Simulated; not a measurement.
# S4F6, PBE: a self-consistent calculation at fixed positions

Program: an electronic-structure code (development build), plane waves with its own PAW datasets. The cell is disordered. It was generated, and needn't be a real material.

## Input

Lengths are in Å, energies in eV and positions fractional. Keys for the starting density, mixing and convergence are left out.

```yaml
crystal:
  lattice:
    - [6.818174, 0.333915, -0.120079]
    - [1.46917, 6.32772, 1.130003]
    - [0.220929, -0.012485, 4.351238]
  atoms:
    - { symbol: S, position: [0.023821, 0.550129, 0.515549] }
    - { symbol: S, position: [0.352794, 0.379679, 0.040884] }
    - { symbol: F, position: [0.392638, 0.125766, 0.607472] }
    - { symbol: F, position: [0.107955, 0.123655, 0.342288] }
    - { symbol: F, position: [0.67506, 0.853323, 0.769778] }
    - { symbol: F, position: [0.799622, 0.514074, 0.039794] }
    - { symbol: F, position: [0.74857, 0.20736, 0.923321] }
    - { symbol: F, position: [0.735029, 0.900391, 0.253811] }
    - { symbol: S, position: [0.44573, 0.683711, 0.450355] }
    - { symbol: S, position: [0.085917, 0.879883, 0.911639] }
kpoints:
  mp_grid: { grid: [3, 3, 4], shift: [0.5, 0.0, 0.5] }
magnetization:
  spin_polarized: false
scf:
  occupations: { method: fermi_dirac }
  lower_state_search: "off"
hamiltonian:
  pseudopotentials: { kind: paw }
  xc: pbe
basis:
  ecutwfc: 420
```

## Result

- Free energy: -8433.8111 eV per cell, -843.3811 eV per atom (its zero depends on the PAW datasets)
- Energy extrapolated to zero smearing: -8433.5663 eV per cell
- Valence electrons: 66
- k-points at the start of the run: 18
- Spin: not polarised

Electrons near each atom are the smooth valence density's integral over a sphere (radii in Å: S 1.32, F 0.96). The spheres may overlap, only waves up to 11 Å⁻¹ are summed, and the values aren't ionic charges.

| Atom | Electrons |
|---|---|
| S 1 | 4.50 |
| S 2 | 4.49 |
| F 3 | 6.41 |
| F 4 | 6.43 |
| F 5 | 6.37 |
| F 6 | 6.41 |
| F 7 | 6.38 |
| F 8 | 6.38 |
| S 9 | 4.52 |
| S 10 | 4.47 |

Long-wave Fourier components of the smooth valence density, as its integral over the cell times exp(-iG·r), in electrons:

| h k l | d, Å | Re | Im |
|---|---|---|---|
| 1 0 0 | 6.580 | -0.23 | 8.59 |
| 0 1 0 | 6.254 | 7.54 | -0.31 |
| 1 1 0 | 5.286 | -9.65 | 0.14 |
| 0 0 1 | 4.285 | 3.31 | 0.17 |
| 1 -1 0 | 4.031 | 4.96 | 1.06 |
| 0 1 1 | 3.870 | -5.85 | -0.62 |
| 1 0 -1 | 3.617 | 4.15 | 19.9 |
| 1 1 1 | 3.578 | 4.68 | 0.85 |
| 1 0 1 | 3.565 | 1.12 | 7.40 |
| 2 1 0 | 3.293 | 2.40 | -8.90 |
| 2 0 0 | 3.290 | -11.4 | -1.29 |
| 0 1 -1 | 3.275 | -5.71 | -3.48 |
| 1 2 0 | 3.169 | -4.69 | -1.39 |
| 1 -1 -1 | 3.137 | -6.89 | 4.99 |

This state isn't known to be the ground state.
